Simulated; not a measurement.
# Rh3Sc, LDA +U with spin-orbit coupling: a self-consistent calculation at fixed positions

Program: an electronic-structure code (development build), plane waves with its own PAW datasets. The cell is strained, with displaced atoms. It was generated, and needn't be a real material.

## Input

Lengths are in Å, energies in eV and positions fractional. Keys for the starting density, mixing and convergence are left out.

```yaml
crystal:
  lattice:
    - [3.878047, 0.138514, -0.037919]
    - [0.138514, 3.847439, 0.009944]
    - [-0.037919, 0.009944, 3.892309]
  atoms:
    - { symbol: Rh, position: [0.969949, 0.508882, 0.49994], spin: 1, spin_axis: [-0.00974, 0.00255, 0.99995] }
    - { symbol: Rh, position: [0.476078, 0.991093, 0.496141], spin: 1, spin_axis: [-0.00974, 0.00255, 0.99995] }
    - { symbol: Rh, position: [0.474061, 0.457991, 0.005857], spin: 1, spin_axis: [-0.00974, 0.00255, 0.99995] }
    - { symbol: Sc, position: [0.993533, 0.013363, 0.004843] }
kpoints:
  mp_grid: { grid: [5, 5, 5], shift: [0.0, 0.0, 0.0] }
magnetization:
  noncollinear: true
  spin_orbit: true
scf:
  occupations: { method: fermi_dirac, width: 0.0189 }
hamiltonian:
  pseudopotentials: { kind: paw_fr }
  xc: lda
  hubbard:
    projectors: all-electron-ortho-atomic
    sites: [{ species: Rh, l: d, u_eff: 3.73 }]
basis:
  ecutwfc: 420
```

## Result

- Free energy: -20924.9308 eV per cell, -5231.2327 eV per atom (its zero depends on the PAW datasets)
- Energy extrapolated to zero smearing: -20924.9293 eV per cell
- Valence electrons: 62
- k-points at the start of the run: 125
- Spin: spinor wavefunctions, with every site's spin moment under 0.01 μB

Electrons near each atom are the smooth valence density's integral over a sphere (radii in Å: Rh 1.40, Sc 1.40). The spheres may overlap, only waves up to 11 Å⁻¹ are summed, and the values aren't ionic charges.

| Atom | Electrons |
|---|---|
| Rh 1 | 16.50 |
| Rh 2 | 16.52 |
| Rh 3 | 16.52 |
| Sc 4 | 9.95 |

Eigenvalues of the Hubbard occupation matrices (spin and orbital together):

- Rh 1 4d: 0.75 0.75 0.78 0.78 0.85 0.86 0.91 0.91 0.92 0.92
- Rh 2 4d: 0.75 0.75 0.78 0.78 0.84 0.85 0.92 0.92 0.93 0.93
- Rh 3 4d: 0.75 0.75 0.79 0.79 0.85 0.86 0.91 0.91 0.93 0.93

Long-wave Fourier components of the smooth valence density, as the integral over the cell of the density times exp(-iG·r), in electrons:

| h k l | d, Å | Re | Im |
|---|---|---|---|
| 0 0 1 | 3.892 | -5.18 | -1.03 |
| 1 0 0 | 3.870 | -5.07 | -1.30 |
| 0 1 0 | 3.840 | -4.73 | -2.56 |
| 1 1 0 | 2.829 | -4.83 | 0.51 |
| 1 0 -1 | 2.772 | -3.87 | -2.19 |
| 0 1 1 | 2.742 | -3.87 | -4.27 |
| 0 1 -1 | 2.725 | -3.66 | -4.11 |
| 1 0 1 | 2.717 | -3.98 | -1.33 |
| 1 -1 0 | 2.633 | -3.71 | -3.48 |
| 1 1 -1 | 2.299 | 28.1 | 6.12 |
| 1 1 1 | 2.278 | 27.9 | 5.60 |
| 1 -1 -1 | 2.199 | 27.2 | 2.60 |
| 1 -1 1 | 2.163 | 26.6 | 2.09 |
| 0 0 2 | 1.946 | 23.0 | -0.40 |

This state isn't known to be the ground state.
